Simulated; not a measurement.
# S2F2Dy2, PBE: a self-consistent calculation at fixed positions

Program: an electronic-structure code (development build), plane waves with its own PAW datasets. The cell is a known structure type with other elements put in, at an estimated volume. It was generated, and needn't be a real material.

## Input

Lengths are in Å, energies in eV and positions fractional. Keys for the starting density, mixing and convergence are left out.

```yaml
crystal:
  lattice:
    - [3.802129, 0.0, 0.0]
    - [0.0, 3.802129, 0.0]
    - [0.0, 0.0, 6.824114]
  atoms:
    - { symbol: S, position: [0.25, 0.25, 0.6461] }
    - { symbol: S, position: [0.75, 0.75, 0.3539] }
    - { symbol: F, position: [0.75, 0.25, 0.0] }
    - { symbol: F, position: [0.25, 0.75, 0.0] }
    - { symbol: Dy, position: [0.25, 0.25, 0.22887], spin: 5, spin_axis: [0.0, 0.0, 1.0] }
    - { symbol: Dy, position: [0.75, 0.75, 0.77113], spin: -5, spin_axis: [0.0, 0.0, 1.0] }
kpoints:
  mp_grid: { grid: [5, 5, 3], shift: [0.0, 0.0, 0.5] }
magnetization:
  noncollinear: true
  spin_orbit: false
scf:
  occupations: { method: fermi_dirac }
hamiltonian:
  pseudopotentials: { kind: paw }
  xc: pbe
basis:
  ecutwfc: 420
```

## Result

- Free energy: -24643.2395 eV per cell, -4107.2066 eV per atom (its zero depends on the PAW datasets)
- Energy extrapolated to zero smearing: -24643.0903 eV per cell
- Valence electrons: 66
- k-points at the start of the run: 12
- Spin: spinor wavefunctions
- Total spin moment of the cell: about (0.0, 0.0, 0.0) μB

Electrons near each atom are the smooth valence density's integral over a sphere (radii in Å: S 1.32, F 0.96, Dy 1.40). The spheres may overlap, only waves up to 11 Å⁻¹ are summed, and the values aren't ionic charges. The spin moments are the program's own, under a smooth weight round each atom that overlaps its neighbours', so an atom can show some of a neighbour's spin and they needn't add up to the total.

| Atom | Electrons | Spin moment (x, y, z), μB |
|---|---|---|
| S 1 | 5.43 | 0.00, 0.00, -0.03 |
| S 2 | 5.43 | 0.00, 0.00, 0.03 |
| F 3 | 6.72 | 0.00, 0.00, 0.00 |
| F 4 | 6.72 | 0.00, 0.00, 0.00 |
| Dy 5 | 17.68 | 0.00, 0.00, 4.70 |
| Dy 6 | 17.68 | 0.00, 0.00, -4.70 |

Long-wave Fourier components of the smooth valence density, as its integral over the cell times exp(-iG·r), in electrons:

| h k l | d, Å | Re | Im |
|---|---|---|---|
| 0 0 1 | 6.824 | 11.7 | 0.00 |
| 0 0 2 | 3.412 | -16.4 | 0.00 |
| 0 1 1 | 3.321 | -21.5 | 0.00 |
| 0 1 -1 | 3.321 | 21.5 | 0.00 |
| 1 0 1 | 3.321 | -21.5 | 0.00 |
| 1 0 -1 | 3.321 | 21.5 | 0.00 |
| 1 1 0 | 2.688 | -17.1 | 0.00 |
| 1 -1 0 | 2.688 | 17.1 | 0.00 |
| 0 1 2 | 2.539 | -9.38 | 0.00 |
| 0 1 -2 | 2.539 | 9.38 | 0.00 |
| 1 0 2 | 2.539 | -9.38 | 0.00 |
| 1 0 -2 | 2.539 | 9.38 | 0.00 |
| 1 1 1 | 2.501 | 9.14 | 0.00 |
| 1 1 -1 | 2.501 | 9.14 | 0.00 |

A later search on this cell and these settings reached a state 3.1 meV per atom lower, so the state above isn't the ground state. An open f shell has many self-consistent states, and a run often ends in a higher one.
